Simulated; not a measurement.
# ScInAg2, a composed functional: a self-consistent calculation at fixed positions

Program: an electronic-structure code (development build), plane waves with its own PAW datasets. The cell is strained, with displaced atoms. It was generated, and needn't be a real material.

## Input

Lengths are in Å, energies in eV and positions fractional. Keys for the starting density, mixing and convergence are left out.

```yaml
crystal:
  lattice:
    - [0.021786, 3.443132, 3.312536]
    - [3.353069, 0.022081, 3.312241]
    - [3.326438, 3.416205, 0.048713]
  atoms:
    - { symbol: Sc, position: [0.521875, 0.551479, 0.470431] }
    - { symbol: In, position: [0.003853, 0.957778, 0.021711] }
    - { symbol: Ag, position: [0.227862, 0.317874, 0.243093] }
    - { symbol: Ag, position: [0.721243, 0.799316, 0.710589] }
kpoints:
  mp_grid: { grid: [5, 5, 5], shift: [0.5, 0.5, 0.0] }
magnetization:
  spin_polarized: false
scf:
  occupations: { method: fermi_dirac }
  lower_state_search: "off"
hamiltonian:
  pseudopotentials: { kind: paw }
  xc: { exchange: rpw86, correlation: lda }
basis:
  ecutwfc: 420
```

## Result

- Free energy: -23258.8225 eV per cell, -5814.7056 eV per atom (its zero depends on the PAW datasets)
- Energy extrapolated to zero smearing: -23258.7932 eV per cell
- Valence electrons: 62
- k-points at the start of the run: 63
- Spin: not polarised

Electrons near each atom are the smooth valence density's integral over a sphere (radii in Å: Sc 1.40, In 1.40, Ag 1.40). The spheres may overlap, only waves up to 11 Å⁻¹ are summed, and the values aren't ionic charges.

| Atom | Electrons |
|---|---|
| Sc 1 | 9.64 |
| In 2 | 11.74 |
| Ag 3 | 18.32 |
| Ag 4 | 18.30 |

Long-wave Fourier components of the smooth valence density, as the integral over the cell of the density times exp(-iG·r), in electrons:

| h k l | d, Å | Re | Im |
|---|---|---|---|
| 1 1 1 | 3.897 | 7.11 | 2.74 |
| 0 1 0 | 3.863 | 0.02 | 5.45 |
| 1 0 0 | 3.862 | 1.01 | 0.75 |
| 0 0 1 | 3.821 | -1.37 | -3.08 |
| 1 0 1 | 3.418 | -10.7 | -9.27 |
| 0 1 1 | 3.329 | -11.1 | 6.04 |
| 1 1 0 | 3.288 | -12.3 | 4.45 |
| 2 1 1 | 2.387 | 30.7 | 0.42 |
| 1 -1 0 | 2.387 | 28.6 | 9.67 |
| 1 1 2 | 2.383 | 30.7 | 1.00 |
| 1 2 1 | 2.356 | 27.6 | -8.98 |
| 0 1 -1 | 2.352 | 27.5 | -10.2 |
| 1 0 -1 | 2.322 | 30.4 | -0.63 |
| 2 1 2 | 2.059 | -4.30 | -0.55 |

This state isn't known to be the ground state.
